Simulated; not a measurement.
# BaMg2Li2Ge2O, a composed functional: a self-consistent calculation at fixed positions

Program: an electronic-structure code (development build), plane waves with its own PAW datasets. The cell is a crystal's, with a point defect. It was generated, and needn't be a real material.

## Input

Lengths are in Å, energies in eV and positions fractional. Keys for the starting density, mixing and convergence are left out.

```yaml
crystal:
  lattice:
    - [4.653289, 0.073163, 0.014876]
    - [-2.263283, 3.878117, -0.071883]
    - [-0.014106, -2.750539, 8.981445]
  atoms:
    - { symbol: Ba, position: [0.996008, 0.001215, 0.002223] }
    - { symbol: Mg, position: [0.869782, 0.729802, 0.592746] }
    - { symbol: Mg, position: [0.140371, 0.279688, 0.409403] }
    - { symbol: Li, position: [0.429546, 0.858744, 0.289562] }
    - { symbol: Li, position: [0.574677, 0.142695, 0.710933] }
    - { symbol: Ge, position: [0.761524, 0.518454, 0.272234] }
    - { symbol: Ge, position: [0.242553, 0.484186, 0.72851] }
    - { symbol: O, position: [0.433904, 0.271962, 0.563397] }
kpoints:
  mp_grid: { grid: [3, 4, 1], shift: [0, 0, 0] }
magnetization:
  spin_polarized: false
scf:
  occupations: { method: fermi_dirac }
hamiltonian:
  pseudopotentials: { kind: paw }
  xc:
    exchange: hjs_pbesol
    correlation: pbesol
    exx: { coeff: 0.349, omega: 0.276 }
basis:
  ecutwfc: 420
```

## Result

The hybrid ran on the mesh above. Its free energy and density were then corrected to a 5×5×2 mesh, by adding the change that a PBEsol run showed between the two meshes.

- Free energy: -19252.9170 eV per cell, -2406.6146 eV per atom (its zero depends on the PAW datasets)
- Valence electrons: 70
- k-points at the start of the run: 7
- Spin: not polarised

Electrons near each atom are the smooth valence density's integral over a sphere (radii in Å: Ba 1.40, Mg 1.40, Li 1.40, Ge 1.40, O 0.95). The spheres may overlap, only waves up to 11 Å⁻¹ are summed, and the values aren't ionic charges.

| Atom | Electrons |
|---|---|
| Ba 1 | 7.33 |
| Mg 2 | 9.10 |
| Mg 3 | 9.10 |
| Li 4 | 2.80 |
| Li 5 | 3.28 |
| Ge 6 | 12.93 |
| Ge 7 | 13.03 |
| O 8 | 5.72 |

Long-wave Fourier components of the smooth valence density, as its integral over the cell times exp(-iG·r), in electrons:

| h k l | d, Å | Re | Im |
|---|---|---|---|
| 0 0 1 | 8.935 | -17.7 | 2.15 |
| 0 0 2 | 4.467 | -10.5 | -3.90 |
| 1 0 0 | 4.004 | 8.36 | -2.11 |
| 1 0 -1 | 3.893 | -13.2 | 4.16 |
| 0 1 -1 | 3.889 | 11.0 | 4.60 |
| 1 -1 0 | 3.889 | 14.9 | -4.26 |
| 1 -1 1 | 3.806 | -16.9 | 5.29 |
| 0 1 0 | 3.723 | -17.3 | -4.82 |
| 1 0 1 | 3.454 | 14.4 | 0.29 |
| 0 1 -2 | 3.427 | 12.6 | -3.59 |
| 1 -1 -1 | 3.366 | 5.92 | 3.07 |
| 1 0 -2 | 3.251 | 2.52 | -4.07 |
| 1 -1 2 | 3.211 | 2.95 | -4.37 |
| 0 1 1 | 3.112 | 7.18 | 4.16 |

This state isn't known to be the ground state.
